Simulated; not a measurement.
# Tl2Br2, r2SCAN: a self-consistent calculation at fixed positions

Program: an electronic-structure code (development build), plane waves with its own PAW datasets. The cell is a known structure type with other elements put in, at an estimated volume. It was generated, and needn't be a real material.

## Input

Lengths are in Å, energies in eV and positions fractional. Keys for the starting density, mixing and convergence are left out.

```yaml
crystal:
  lattice:
    - [0.0, 4.732896, 0.0]
    - [4.732896, 0.0, 0.0]
    - [2.366448, 2.366448, -5.765239]
  atoms:
    - { symbol: Tl, position: [0.116, 0.116, 0.768] }
    - { symbol: Tl, position: [0.884, 0.884, 0.232] }
    - { symbol: Br, position: [0.347, 0.347, 0.306] }
    - { symbol: Br, position: [0.653, 0.653, 0.694] }
kpoints:
  mp_grid: { grid: [4, 4, 3], shift: [0.0, 0.0, 0.0] }
magnetization:
  spin_polarized: false
scf:
  occupations: { method: methfessel_paxton, width: 0.0157 }
  lower_state_search: "off"
hamiltonian:
  pseudopotentials: { kind: paw }
  xc: r2scan
basis:
  ecutwfc: 500
```

## Result

- Free energy: -28504.9510 eV per cell, -7126.2377 eV per atom (its zero depends on the PAW datasets)
- Energy extrapolated to zero smearing: -28504.9510 eV per cell
- Valence electrons: 40
- k-points at the start of the run: 17
- Spin: not polarised

Electrons near each atom are the smooth valence density's integral over a sphere (radii in Å: Tl 1.40, Br 1.40). The spheres may overlap, only waves up to 11 Å⁻¹ are summed, and the values aren't ionic charges.

| Atom | Electrons |
|---|---|
| Tl 1 | 11.30 |
| Tl 2 | 11.30 |
| Br 3 | 6.12 |
| Br 4 | 6.12 |

Long-wave Fourier components of the smooth valence density, as the integral over the cell of the density times exp(-iG·r), in electrons:

| h k l | d, Å | Re | Im |
|---|---|---|---|
| 0 0 1 | 5.765 | -1.43 | 0.00 |
| 0 1 0 | 4.378 | 8.58 | 0.00 |
| 0 1 1 | 4.378 | 8.58 | 0.00 |
| 1 0 0 | 4.378 | 8.58 | 0.00 |
| 1 0 1 | 4.378 | 8.58 | 0.00 |
| 1 1 1 | 3.347 | 22.4 | 0.00 |
| 1 -1 0 | 3.347 | 22.4 | 0.00 |
| 0 1 2 | 2.984 | -2.32 | 0.00 |
| 0 1 -1 | 2.984 | -2.32 | 0.00 |
| 1 0 2 | 2.984 | -2.32 | 0.00 |
| 1 0 -1 | 2.984 | -2.32 | 0.00 |
| 1 1 0 | 2.894 | -0.24 | 0.00 |
| 1 1 2 | 2.894 | -0.24 | 0.00 |
| 1 -1 1 | 2.894 | -0.24 | 0.00 |

This state isn't known to be the ground state.
